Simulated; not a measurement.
# Ga4Pr2, r2SCAN: a self-consistent calculation at fixed positions

Program: an electronic-structure code (development build), plane waves with its own PAW datasets. The cell is strained, with displaced atoms. It was generated, and needn't be a real material.

## Input

Lengths are in Å, energies in eV and positions fractional. Keys for the starting density, mixing and convergence are left out.

```yaml
crystal:
  lattice:
    - [6.335388, 3.835082, 0.080383]
    - [-1.939426, 3.536529, 0.020302]
    - [0.030048, 0.040796, 4.127802]
  atoms:
    - { symbol: Ga, position: [0.159574, 0.489493, 0.518559] }
    - { symbol: Ga, position: [0.660094, 0.002619, 0.503241] }
    - { symbol: Ga, position: [0.344105, 0.005822, 0.50571] }
    - { symbol: Ga, position: [0.848472, 0.530995, 0.522528] }
    - { symbol: Pr, position: [0.991224, 0.010052, 0.991906] }
    - { symbol: Pr, position: [0.484195, 0.500653, 0.989789] }
kpoints:
  mp_grid: { grid: [3, 5, 4], shift: [0.5, 0.0, 0.5] }
magnetization:
  spin_polarized: false
scf:
  occupations: { method: gaussian, width: 0.0448 }
  lower_state_search: standard
hamiltonian:
  pseudopotentials: { kind: paw }
  xc: r2scan
basis:
  ecutwfc: 500
```

## Result

- Free energy: -29059.2523 eV per cell, -4843.2087 eV per atom (its zero depends on the PAW datasets)
- Energy extrapolated to zero smearing: -29059.2386 eV per cell
- Valence electrons: 78
- k-points at the start of the run: 30
- Spin: not polarised

Electrons near each atom are the smooth valence density's integral over a sphere (radii in Å: Ga 1.40, Pr 1.40). The spheres may overlap, only waves up to 11 Å⁻¹ are summed, and the values aren't ionic charges.

| Atom | Electrons |
|---|---|
| Ga 1 | 12.42 |
| Ga 2 | 12.37 |
| Ga 3 | 12.41 |
| Ga 4 | 12.41 |
| Pr 5 | 10.43 |
| Pr 6 | 10.44 |

Long-wave Fourier components of the smooth valence density, as its integral over the cell times exp(-iG·r), in electrons:

| h k l | d, Å | Re | Im |
|---|---|---|---|
| 1 0 0 | 7.398 | 0.35 | -0.66 |
| 0 0 1 | 4.127 | -26.0 | 4.27 |
| 0 1 0 | 4.030 | 0.20 | 0.32 |
| 2 0 0 | 3.699 | -1.62 | 2.85 |
| 1 0 1 | 3.638 | -0.15 | 0.90 |
| 1 1 0 | 3.604 | -10.5 | 2.26 |
| 1 0 -1 | 3.571 | -0.12 | -1.19 |
| 1 -1 0 | 3.477 | -6.14 | 1.01 |
| 0 1 1 | 2.897 | -0.47 | -2.81 |
| 0 1 -1 | 2.870 | -0.18 | 0.89 |
| 2 0 1 | 2.785 | 22.7 | 0.55 |
| 2 1 0 | 2.785 | -2.45 | -0.86 |
| 1 1 1 | 2.740 | 30.5 | -2.23 |
| 2 0 -1 | 2.725 | 23.1 | 1.43 |

This state isn't known to be the ground state.
